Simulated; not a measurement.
# Pd2Lu2, r2SCAN: a self-consistent calculation at fixed positions

Program: an electronic-structure code (development build), plane waves with its own PAW datasets. The cell is a slab in vacuum. It was generated, and needn't be a real material.

## Input

Lengths are in Å, energies in eV and positions fractional. Keys for the starting density, mixing and convergence are left out.

```yaml
crystal:
  lattice:
    - [3.483055, 0.0, 0.0]
    - [0.000532, -3.571336, 0.0]
    - [0.0, 0.0, 22.42932768]
  atoms:
    - { symbol: Pd, position: [0.494504, 0.452768, 0.46334133], spin: 1.0 }
    - { symbol: Pd, position: [0.471069, 0.464997, 0.62103189], spin: 1.0 }
    - { symbol: Lu, position: [0.983816, 0.98659, 0.37896811] }
    - { symbol: Lu, position: [0.009791, 0.939065, 0.54368413] }
kpoints:
  mp_grid: { grid: [5, 5, 1], shift: [0.0, 0.0, 0.0] }
magnetization:
  spin_polarized: true
scf:
  occupations: { method: fermi_dirac }
hamiltonian:
  pseudopotentials: { kind: paw }
  xc: r2scan
efield:
  axis: 3
  dipole_correction: true
  amplitude: -0.164
basis:
  ecutwfc: 500
```

## Result

- Free energy: -43459.4779 eV per cell, -10864.8695 eV per atom (its zero depends on the PAW datasets)
- Energy extrapolated to zero smearing: -43459.4314 eV per cell
- Valence electrons: 86
- k-points at the start of the run: 13
- Spin: collinear
- Total spin moment of the cell: about 0.1 μB

Electrons near each atom are the smooth valence density's integral over a sphere (radii in Å: Pd 1.40, Lu 1.40). The spheres may overlap, only waves up to 11 Å⁻¹ are summed, and the values aren't ionic charges. The spin moments are the program's own, from other spheres that don't overlap.

| Atom | Electrons | Spin moment, μB |
|---|---|---|
| Pd 1 | 17.24 | 0.02 |
| Pd 2 | 17.11 | 0.01 |
| Lu 3 | 22.66 | 0.01 |
| Lu 4 | 22.73 | 0.01 |

Long-wave Fourier components of the smooth valence density, as its integral over the cell times exp(-iG·r), in electrons:

| h k l | d, Å | Re | Im |
|---|---|---|---|
| 0 0 1 | 22.429 | -72.1 | -2.09 |
| 0 0 2 | 11.215 | 38.3 | 1.81 |
| 0 0 3 | 7.476 | -2.70 | 1.44 |
| 0 0 4 | 5.607 | -18.0 | -6.25 |
| 0 0 5 | 4.486 | 18.0 | 10.2 |
| 0 0 6 | 3.738 | -4.08 | -11.4 |
| 0 1 0 | 3.571 | 10.4 | 1.83 |
| 0 1 1 | 3.527 | -8.28 | -15.9 |
| 0 1 -1 | 3.527 | -8.81 | 11.9 |
| 1 0 0 | 3.483 | 11.0 | -2.08 |
| 1 0 1 | 3.442 | -6.02 | -11.4 |
| 1 0 -1 | 3.442 | -12.2 | 15.1 |
| 0 1 2 | 3.403 | 4.75 | 18.7 |
| 0 1 -2 | 3.403 | 2.90 | -13.9 |

This state isn't known to be the ground state.
